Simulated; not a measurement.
# MnF3Tl, PBEsol: a self-consistent calculation at fixed positions

Program: an electronic-structure code (development build), plane waves with its own PAW datasets. The cell is a known structure type with other elements put in, at an estimated volume. It was generated, and needn't be a real material.

## Input

Lengths are in Å, energies in eV and positions fractional. Keys for the starting density, mixing and convergence are left out.

```yaml
crystal:
  lattice:
    - [4.38526669, 0.0, 0.0]
    - [0.0, 4.38526669, 0.0]
    - [0.0, 0.0, 4.38526669]
  atoms:
    - { symbol: Mn, position: [0.0, 0.0, 0.0], spin: 5.0 }
    - { symbol: F, position: [0.5, 0.0, 0.0] }
    - { symbol: F, position: [0.0, 0.5, 0.0] }
    - { symbol: F, position: [0.0, 0.0, 0.5] }
    - { symbol: Tl, position: [0.5, 0.5, 0.5] }
kpoints:
  mp_grid: { grid: [4, 4, 4], shift: [0.0, 0.0, 0.0] }
magnetization:
  spin_polarized: true
scf:
  occupations: { method: fermi_dirac, width: 0.0119 }
hamiltonian:
  pseudopotentials: { kind: paw }
  xc: pbesol
basis:
  ecutwfc: 420
```

## Result

- Free energy: -17567.3803 eV per cell, -3513.4761 eV per atom (its zero depends on the PAW datasets)
- Energy extrapolated to zero smearing: -17567.3803 eV per cell
- Valence electrons: 49
- k-points at the start of the run: 10
- Spin: collinear
- Total spin moment of the cell: about 5.0 μB

Electrons near each atom are the smooth valence density's integral over a sphere (radii in Å: Mn 1.40, F 0.96, Tl 1.40). The spheres may overlap, only waves up to 11 Å⁻¹ are summed, and the values aren't ionic charges. The spin moments are the program's own, from other spheres that don't overlap.

| Atom | Electrons | Spin moment, μB |
|---|---|---|
| Mn 1 | 13.88 | 4.25 |
| F 2 | 6.66 | 0.06 |
| F 3 | 6.66 | 0.06 |
| F 4 | 6.66 | 0.06 |
| Tl 5 | 11.08 | 0.00 |

Long-wave Fourier components of the smooth valence density, as its integral over the cell times exp(-iG·r), in electrons:

| h k l | d, Å | Re | Im |
|---|---|---|---|
| 0 0 1 | 4.385 | 9.16 | 0.00 |
| 0 1 0 | 4.385 | 9.16 | 0.00 |
| 1 0 0 | 4.385 | 9.16 | 0.00 |
| 0 1 1 | 3.101 | 12.0 | 0.00 |
| 0 1 -1 | 3.101 | 12.0 | 0.00 |
| 1 0 1 | 3.101 | 12.0 | 0.00 |
| 1 0 -1 | 3.101 | 12.0 | 0.00 |
| 1 1 0 | 3.101 | 12.0 | 0.00 |
| 1 -1 0 | 3.101 | 12.0 | 0.00 |
| 1 1 1 | 2.532 | -11.2 | 0.00 |
| 1 1 -1 | 2.532 | -11.2 | 0.00 |
| 1 -1 1 | 2.532 | -11.2 | 0.00 |
| 1 -1 -1 | 2.532 | -11.2 | 0.00 |
| 0 0 2 | 2.193 | 26.0 | 0.00 |

This state isn't known to be the ground state.
